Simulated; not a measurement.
# OH2, a composed functional: a self-consistent calculation at fixed positions

Program: an electronic-structure code (development build), plane waves with its own PAW datasets. The system is an isolated atom, molecule or cluster in a periodic box.

## Input

Lengths are in Å, energies in eV and positions fractional. Keys for the starting density, mixing and convergence are left out.

```yaml
crystal:
  lattice:
    - [10.951457, 0.0, 0.0]
    - [0.0, 10.710318, 0.0]
    - [0.0, 0.0, 11.090785]
  atoms:
    - { symbol: O, position: [0.520091127, 0.469875483, 0.46139338] }
    - { symbol: H, position: [0.54189557, 0.46841852, 0.547650505] }
    - { symbol: H, position: [0.45810443, 0.53158148, 0.452349495] }
kpoints:
  mp_grid: { grid: [1, 1, 1], shift: [0, 0, 0] }
magnetization:
  spin_polarized: false
scf:
  occupations: { method: fixed }
hamiltonian:
  pseudopotentials: { kind: paw }
  xc: { exchange: pbesol, correlation: pbesol, exx: { coeff: 0.09 } }
basis:
  ecutwfc: 420
```

## Result

- Free energy: -592.8716 eV per cell, -197.6239 eV per atom (its zero depends on the PAW datasets)
- Valence electrons: 8
- k-points at the start of the run: 1
- Spin: not polarised

Electrons near each atom are the smooth valence density's integral over a sphere (radii in Å: O 0.95, H 0.66). The spheres may overlap, only waves up to 11 Å⁻¹ are summed, and the values aren't ionic charges.

| Atom | Electrons |
|---|---|
| O 1 | 5.96 |
| H 2 | 1.00 |
| H 3 | 1.09 |

Long-wave Fourier components of the smooth valence density, as its integral over the cell times exp(-iG·r), in electrons:

| h k l | d, Å | Re | Im |
|---|---|---|---|
| 0 0 1 | 11.091 | -7.53 | -1.55 |
| 1 0 0 | 10.951 | -7.67 | 0.81 |
| 0 1 0 | 10.710 | -7.60 | -1.21 |
| 1 0 1 | 7.793 | 7.34 | 0.73 |
| 1 0 -1 | 7.793 | 7.10 | -2.25 |
| 0 1 1 | 7.704 | 6.94 | 2.62 |
| 0 1 -1 | 7.704 | 7.38 | -0.33 |
| 1 1 0 | 7.657 | 7.47 | 0.39 |
| 1 -1 0 | 7.657 | 7.11 | -1.94 |
| 1 1 1 | 6.301 | -6.94 | -1.82 |
| 1 1 -1 | 6.301 | -7.15 | 1.08 |
| 1 -1 1 | 6.301 | -7.03 | 0.45 |
| 1 -1 -1 | 6.301 | -6.38 | 3.22 |
| 0 0 2 | 5.545 | 6.27 | 2.76 |

This state isn't known to be the ground state.
